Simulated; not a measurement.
# Ca2Cu2O4, PBE +U: a self-consistent calculation at fixed positions

Program: an electronic-structure code (development build), plane waves with its own PAW datasets. The cell matches entry 1525980 of the Crystallography Open Database, at 1.001 times its volume per atom.

## Input

Lengths are in Å, energies in eV and positions fractional. Keys for the starting density, mixing and convergence are left out.

```yaml
crystal:
  lattice:
    - [3.89886478, 0.0, 0.0]
    - [0.0, 7.79772957, 0.0]
    - [0.0, 0.0, 3.21253652]
  atoms:
    - { symbol: Ca, position: [0.5, 0.25, 0.5] }
    - { symbol: Ca, position: [0.5, 0.75, 0.5] }
    - { symbol: Cu, position: [0.0, 0.0, 0.0] }
    - { symbol: Cu, position: [0.0, 0.5, 0.0] }
    - { symbol: O, position: [0.0, 0.25, 0.0] }
    - { symbol: O, position: [0.0, 0.75, 0.0] }
    - { symbol: O, position: [0.5, 0.0, 0.0] }
    - { symbol: O, position: [0.5, 0.5, 0.0] }
kpoints:
  mp_grid: { grid: [5, 3, 6], shift: [0.5, 0.0, 0.5] }
magnetization:
  spin_polarized: false
scf:
  occupations: { method: fermi_dirac }
hamiltonian:
  pseudopotentials: { kind: paw }
  xc: pbe
  hubbard:
    projectors: all-electron-ortho-atomic
    sites: [{ species: Cu, l: d, u_eff: 3.58 }]
basis:
  ecutwfc: 420
```

## Result

- Free energy: -19156.4688 eV per cell, -2394.5586 eV per atom (its zero depends on the PAW datasets)
- Energy extrapolated to zero smearing: -19156.4407 eV per cell
- Valence electrons: 82
- k-points at the start of the run: 18
- Spin: not polarised

Electrons near each atom are the smooth valence density's integral over a sphere (radii in Å: Ca 1.40, Cu 1.40, O 0.95). The spheres may overlap, only waves up to 11 Å⁻¹ are summed, and the values aren't ionic charges.

| Atom | Electrons |
|---|---|
| Ca 1 | 8.60 |
| Ca 2 | 8.60 |
| Cu 3 | 19.11 |
| Cu 4 | 19.11 |
| O 5 | 5.67 |
| O 6 | 5.67 |
| O 7 | 5.67 |
| O 8 | 5.67 |

Eigenvalues of the Hubbard occupation matrices (for one spin):

- Cu 3 3d: 0.79 0.97 1.00 1.00 1.00
- Cu 4 3d: 0.79 0.97 1.00 1.00 1.00

Long-wave Fourier components of the smooth valence density, as its integral over the cell times exp(-iG·r), in electrons:

| h k l | d, Å | Re | Im |
|---|---|---|---|
| 0 2 0 | 3.899 | 18.2 | 0.00 |
| 1 0 0 | 3.899 | 18.2 | 0.00 |
| 0 0 1 | 3.212 | 36.7 | 0.00 |
| 1 2 0 | 2.757 | 21.3 | 0.00 |
| 1 -2 0 | 2.757 | 21.3 | 0.00 |
| 0 2 1 | 2.479 | 35.7 | 0.00 |
| 0 2 -1 | 2.479 | 35.7 | 0.00 |
| 1 0 1 | 2.479 | 35.7 | 0.00 |
| 1 0 -1 | 2.479 | 35.7 | 0.00 |
| 1 2 1 | 2.092 | 3.21 | 0.00 |
| 1 2 -1 | 2.092 | 3.21 | 0.00 |
| 1 -2 1 | 2.092 | 3.21 | 0.00 |
| 1 -2 -1 | 2.092 | 3.21 | 0.00 |
| 0 4 0 | 1.949 | 41.0 | 0.00 |

This state isn't known to be the ground state.
